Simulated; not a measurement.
# Rb3Br6Sc, r2SCAN: a self-consistent calculation at fixed positions

Program: an electronic-structure code (development build), plane waves with its own PAW datasets. The cell is a known structure type with other elements put in, then strained and with its atoms displaced. It was generated, and needn't be a real material.

## Input

Lengths are in Å, energies in eV and positions fractional. Keys for the starting density, mixing and convergence are left out.

```yaml
crystal:
  lattice:
    - [0.004585, 5.598704, 5.533846]
    - [5.533344, -0.003353, 5.541785]
    - [5.537566, 5.610865, -0.007576]
  atoms:
    - { symbol: Rb, position: [0.251893, 0.246715, 0.252715] }
    - { symbol: Rb, position: [0.750842, 0.745623, 0.748028] }
    - { symbol: Rb, position: [0.494847, 0.505495, 0.501513] }
    - { symbol: Br, position: [0.229092, 0.769322, 0.775051] }
    - { symbol: Br, position: [0.77867, 0.222941, 0.769827] }
    - { symbol: Br, position: [0.769879, 0.223587, 0.235318] }
    - { symbol: Br, position: [0.230215, 0.77562, 0.22663] }
    - { symbol: Br, position: [0.767249, 0.774118, 0.234075] }
    - { symbol: Br, position: [0.225555, 0.232624, 0.762237] }
    - { symbol: Sc, position: [0.001685, 0.002681, 0.999197] }
kpoints:
  mp_grid: { grid: [3, 3, 3], shift: [0.5, 0.5, 0.0] }
magnetization:
  spin_polarized: false
scf:
  occupations: { method: fermi_dirac }
  lower_state_search: "off"
hamiltonian:
  pseudopotentials: { kind: paw }
  xc: r2scan
basis:
  ecutwfc: 500
```

## Result

- Free energy: -28750.8152 eV per cell, -2875.0815 eV per atom (its zero depends on the PAW datasets)
- Energy extrapolated to zero smearing: -28750.8152 eV per cell
- Valence electrons: 80
- k-points at the start of the run: 14
- Spin: not polarised

Electrons near each atom are the smooth valence density's integral over a sphere (radii in Å: Rb 1.40, Br 1.40, Sc 1.40). The spheres may overlap, only waves up to 11 Å⁻¹ are summed, and the values aren't ionic charges.

| Atom | Electrons |
|---|---|
| Rb 1 | 7.42 |
| Rb 2 | 7.42 |
| Rb 3 | 7.57 |
| Br 4 | 6.20 |
| Br 5 | 6.18 |
| Br 6 | 6.19 |
| Br 7 | 6.18 |
| Br 8 | 6.19 |
| Br 9 | 6.20 |
| Sc 10 | 9.71 |

Long-wave Fourier components of the smooth valence density, as its integral over the cell times exp(-iG·r), in electrons:

| h k l | d, Å | Re | Im |
|---|---|---|---|
| 0 0 1 | 6.429 | 5.89 | 0.09 |
| 0 1 0 | 6.423 | 7.11 | 0.12 |
| 1 1 1 | 6.418 | 7.41 | -0.11 |
| 1 0 0 | 6.411 | 6.78 | -0.33 |
| 1 0 1 | 5.606 | 13.7 | 0.49 |
| 1 1 0 | 5.542 | 13.6 | -0.46 |
| 0 1 1 | 5.533 | 13.6 | -0.53 |
| 0 1 -1 | 3.947 | 16.0 | 0.78 |
| 1 1 2 | 3.941 | 16.0 | 0.42 |
| 2 1 1 | 3.936 | 16.1 | -0.08 |
| 1 -1 0 | 3.935 | 16.1 | 0.85 |
| 1 2 1 | 3.916 | 16.0 | -0.27 |
| 1 0 -1 | 3.915 | 15.8 | -0.68 |
| 1 0 2 | 3.377 | 0.59 | -0.08 |

This state isn't known to be the ground state.
